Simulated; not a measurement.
# Cu2Bi2Ba2, a composed functional: a self-consistent calculation at fixed positions

Program: an electronic-structure code (development build), plane waves with its own PAW datasets. The cell is a slab in vacuum. It was generated, and needn't be a real material.

## Input

Lengths are in Å, energies in eV and positions fractional. Keys for the starting density, mixing and convergence are left out.

```yaml
crystal:
  lattice:
    - [4.779958, 0.0, 0.0]
    - [-2.44209, 4.211398, 0.0]
    - [0.0, 0.0, 19.092833]
  atoms:
    - { symbol: Cu, position: [0.335655, 0.650391, 0.062634] }
    - { symbol: Cu, position: [0.689962, 0.324471, 0.31659] }
    - { symbol: Bi, position: [0.329451, 0.649094, 0.307495] }
    - { symbol: Bi, position: [0.669351, 0.336889, 0.065074] }
    - { symbol: Ba, position: [0.01012, 0.01543, 0.183583] }
    - { symbol: Ba, position: [0.019236, 0.997819, 0.438316] }
kpoints:
  mp_grid: { grid: [4, 4, 1], shift: [0.5, 0.5, 0.0] }
magnetization:
  spin_polarized: false
scf:
  occupations: { method: fermi_dirac }
  lower_state_search: "off"
hamiltonian:
  pseudopotentials: { kind: paw }
  xc: { exchange: { rpw86: 0.77, slater: 0.23 }, correlation: pbe }
basis:
  ecutwfc: 420
```

## Result

- Free energy: -49862.6232 eV per cell, -8310.4372 eV per atom (its zero depends on the PAW datasets)
- Energy extrapolated to zero smearing: -49862.5294 eV per cell
- Valence electrons: 88
- k-points at the start of the run: 8
- Spin: not polarised

Electrons near each atom are the smooth valence density's integral over a sphere (radii in Å: Cu 1.40, Bi 1.40, Ba 1.40). The spheres may overlap, only waves up to 11 Å⁻¹ are summed, and the values aren't ionic charges.

| Atom | Electrons |
|---|---|
| Cu 1 | 18.27 |
| Cu 2 | 18.34 |
| Bi 3 | 12.93 |
| Bi 4 | 12.85 |
| Ba 5 | 7.35 |
| Ba 6 | 7.31 |

Long-wave Fourier components of the smooth valence density, as the integral over the cell of the density times exp(-iG·r), in electrons:

| h k l | d, Å | Re | Im |
|---|---|---|---|
| 0 0 1 | 19.093 | 13.1 | -56.6 |
| 0 0 2 | 9.546 | 0.02 | -0.58 |
| 0 0 3 | 6.364 | 29.4 | -21.5 |
| 0 0 4 | 4.773 | -1.88 | -44.0 |
| 0 1 0 | 4.211 | -18.0 | -2.33 |
| 1 -1 0 | 4.179 | -16.4 | 2.67 |
| 1 0 0 | 4.135 | -13.9 | 0.15 |
| 0 1 1 | 4.112 | -15.6 | 18.2 |
| 0 1 -1 | 4.112 | -6.89 | -4.81 |
| 1 -1 1 | 4.082 | -7.57 | 19.6 |
| 1 -1 -1 | 4.082 | -6.99 | -3.84 |
| 1 0 1 | 4.041 | -7.62 | 1.46 |
| 1 0 -1 | 4.041 | -13.7 | -15.7 |
| 0 1 2 | 3.853 | 7.22 | 8.25 |

This state isn't known to be the ground state.
